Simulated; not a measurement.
# Se2In4S8, a composed functional: a self-consistent calculation at fixed positions

Program: an electronic-structure code (development build), plane waves with its own PAW datasets. The cell is a known structure type with other elements put in, then strained and with its atoms displaced. It was generated, and needn't be a real material.

## Input

Lengths are in Å, energies in eV and positions fractional. Keys for the starting density, mixing and convergence are left out.

```yaml
crystal:
  lattice:
    - [0.04645, 5.238246, 5.286203]
    - [5.331222, -0.102175, 5.434827]
    - [5.287209, 5.342858, -0.058162]
  atoms:
    - { symbol: Se, position: [0.9815, 0.997132, 0.011353] }
    - { symbol: Se, position: [0.256851, 0.257109, 0.245549] }
    - { symbol: In, position: [0.610838, 0.625608, 0.636409] }
    - { symbol: In, position: [0.130915, 0.632532, 0.625361] }
    - { symbol: In, position: [0.626295, 0.635435, 0.120132] }
    - { symbol: In, position: [0.632986, 0.128471, 0.623634] }
    - { symbol: S, position: [0.386604, 0.38872, 0.381483] }
    - { symbol: S, position: [0.406839, 0.866924, 0.858235] }
    - { symbol: S, position: [0.380923, 0.381057, 0.845007] }
    - { symbol: S, position: [0.846976, 0.407746, 0.86625] }
    - { symbol: S, position: [0.849093, 0.391715, 0.381781] }
    - { symbol: S, position: [0.871404, 0.859167, 0.866659] }
    - { symbol: S, position: [0.391266, 0.839538, 0.392536] }
    - { symbol: S, position: [0.858136, 0.879523, 0.401428] }
kpoints:
  mp_grid: { grid: [3, 3, 3], shift: [0.0, 0.5, 0.0] }
magnetization:
  spin_polarized: false
scf:
  occupations: { method: fermi_dirac }
  lower_state_search: "off"
hamiltonian:
  pseudopotentials: { kind: paw }
  xc: { exchange: r2scan, correlation: pbe }
basis:
  ecutwfc: 500
```

## Result

- Free energy: -40651.1356 eV per cell, -2903.6525 eV per atom (its zero depends on the PAW datasets)
- Energy extrapolated to zero smearing: -40651.0631 eV per cell
- Valence electrons: 132
- k-points at the start of the run: 14
- Spin: not polarised

Electrons near each atom are the smooth valence density's integral over a sphere (radii in Å: Se 1.40, In 1.40, S 1.32). The spheres may overlap, only waves up to 11 Å⁻¹ are summed, and the values aren't ionic charges.

| Atom | Electrons |
|---|---|
| Se 1 | 14.86 |
| Se 2 | 14.85 |
| In 3 | 11.54 |
| In 4 | 11.48 |
| In 5 | 11.47 |
| In 6 | 11.48 |
| S 7 | 5.38 |
| S 8 | 5.41 |
| S 9 | 5.45 |
| S 10 | 5.39 |
| S 11 | 5.38 |
| S 12 | 5.46 |
| S 13 | 5.46 |
| S 14 | 5.39 |

Long-wave Fourier components of the smooth valence density, as its integral over the cell times exp(-iG·r), in electrons:

| h k l | d, Å | Re | Im |
|---|---|---|---|
| 0 1 0 | 6.276 | -4.01 | 5.10 |
| 0 0 1 | 6.208 | -2.90 | 3.71 |
| 1 1 1 | 6.121 | -4.16 | -0.97 |
| 1 0 0 | 6.050 | -5.62 | 5.42 |
| 1 1 0 | 5.386 | 1.86 | 3.00 |
| 1 0 1 | 5.339 | 0.54 | 0.68 |
| 0 1 1 | 5.285 | -1.36 | -0.51 |
| 0 1 -1 | 3.867 | 24.9 | 1.21 |
| 1 2 1 | 3.805 | 24.6 | -2.38 |
| 1 1 2 | 3.758 | 24.9 | -1.21 |
| 1 -1 0 | 3.754 | 24.7 | 2.72 |
| 1 0 -1 | 3.741 | 24.4 | 3.41 |
| 2 1 1 | 3.721 | 24.3 | 0.86 |
| 1 2 0 | 3.290 | 23.9 | 24.1 |

This state isn't known to be the ground state.
